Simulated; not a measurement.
# Sb6Co6Mg, PBE: a self-consistent calculation at fixed positions

Program: an electronic-structure code (development build), plane waves with its own PAW datasets. The cell is a known structure type with other elements put in, then strained and with its atoms displaced. It was generated, and needn't be a real material.

## Input

Lengths are in Å, energies in eV and positions fractional. Keys for the starting density, mixing and convergence are left out.

```yaml
crystal:
  lattice:
    - [5.681647, 0.162788, -0.11761]
    - [-2.699845, 4.431821, 0.074712]
    - [-0.179621, 0.028052, 8.354794]
  atoms:
    - { symbol: Sb, position: [0.347739, 0.663312, 0.000698] }
    - { symbol: Sb, position: [0.652746, 0.336307, 0.998278] }
    - { symbol: Co, position: [0.005377, 0.501494, 0.26046] }
    - { symbol: Co, position: [0.498351, 0.994157, 0.253352] }
    - { symbol: Co, position: [0.518882, 0.518043, 0.260222] }
    - { symbol: Co, position: [0.495081, 0.99423, 0.760625] }
    - { symbol: Co, position: [0.006015, 0.513952, 0.745354] }
    - { symbol: Co, position: [0.497706, 0.475698, 0.760611] }
    - { symbol: Sb, position: [0.004809, 0.990931, 0.344112] }
    - { symbol: Sb, position: [0.995018, 0.983402, 0.650089] }
    - { symbol: Mg, position: [0.007248, 0.0141, 0.005576] }
    - { symbol: Sb, position: [0.33262, 0.671887, 0.507153] }
    - { symbol: Sb, position: [0.661174, 0.340045, 0.497493] }
kpoints:
  mp_grid: { grid: [4, 4, 2], shift: [0.5, 0.5, 0.0] }
magnetization:
  spin_polarized: false
scf:
  occupations: { method: fermi_dirac }
  lower_state_search: "off"
hamiltonian:
  pseudopotentials: { kind: paw }
  xc: pbe
basis:
  ecutwfc: 420
```

## Result

- Free energy: -71585.2479 eV per cell, -5506.5575 eV per atom (its zero depends on the PAW datasets)
- Energy extrapolated to zero smearing: -71585.0409 eV per cell
- Valence electrons: 202
- k-points at the start of the run: 16
- Spin: not polarised

Electrons near each atom are the smooth valence density's integral over a sphere (radii in Å: Sb 1.40, Co 1.39, Mg 1.40). The spheres may overlap, only waves up to 11 Å⁻¹ are summed, and the values aren't ionic charges.

| Atom | Electrons |
|---|---|
| Sb 1 | 13.37 |
| Sb 2 | 13.38 |
| Co 3 | 16.72 |
| Co 4 | 16.86 |
| Co 5 | 16.89 |
| Co 6 | 16.91 |
| Co 7 | 16.74 |
| Co 8 | 16.91 |
| Sb 9 | 13.30 |
| Sb 10 | 13.24 |
| Mg 11 | 8.81 |
| Sb 12 | 13.36 |
| Sb 13 | 13.37 |

Long-wave Fourier components of the smooth valence density, as its integral over the cell times exp(-iG·r), in electrons:

| h k l | d, Å | Re | Im |
|---|---|---|---|
| 0 0 1 | 8.349 | -7.16 | -0.13 |
| 1 0 0 | 4.935 | -23.8 | -0.72 |
| 1 -1 0 | 4.675 | -19.0 | -4.18 |
| 0 1 0 | 4.507 | -21.6 | 3.48 |
| 1 0 -1 | 4.309 | -10.5 | 0.50 |
| 1 0 1 | 4.190 | -5.99 | -1.01 |
| 0 0 2 | 4.175 | -41.7 | 6.06 |
| 1 -1 -1 | 4.149 | -4.86 | 2.71 |
| 1 -1 1 | 4.012 | 0.71 | 0.99 |
| 0 1 1 | 3.981 | -0.95 | -3.01 |
| 0 1 -1 | 3.952 | -4.55 | -1.75 |
| 1 0 -2 | 3.239 | 7.06 | 5.03 |
| 1 -1 -2 | 3.177 | 8.95 | 2.43 |
| 1 0 2 | 3.138 | 5.65 | -5.62 |

This state isn't known to be the ground state.
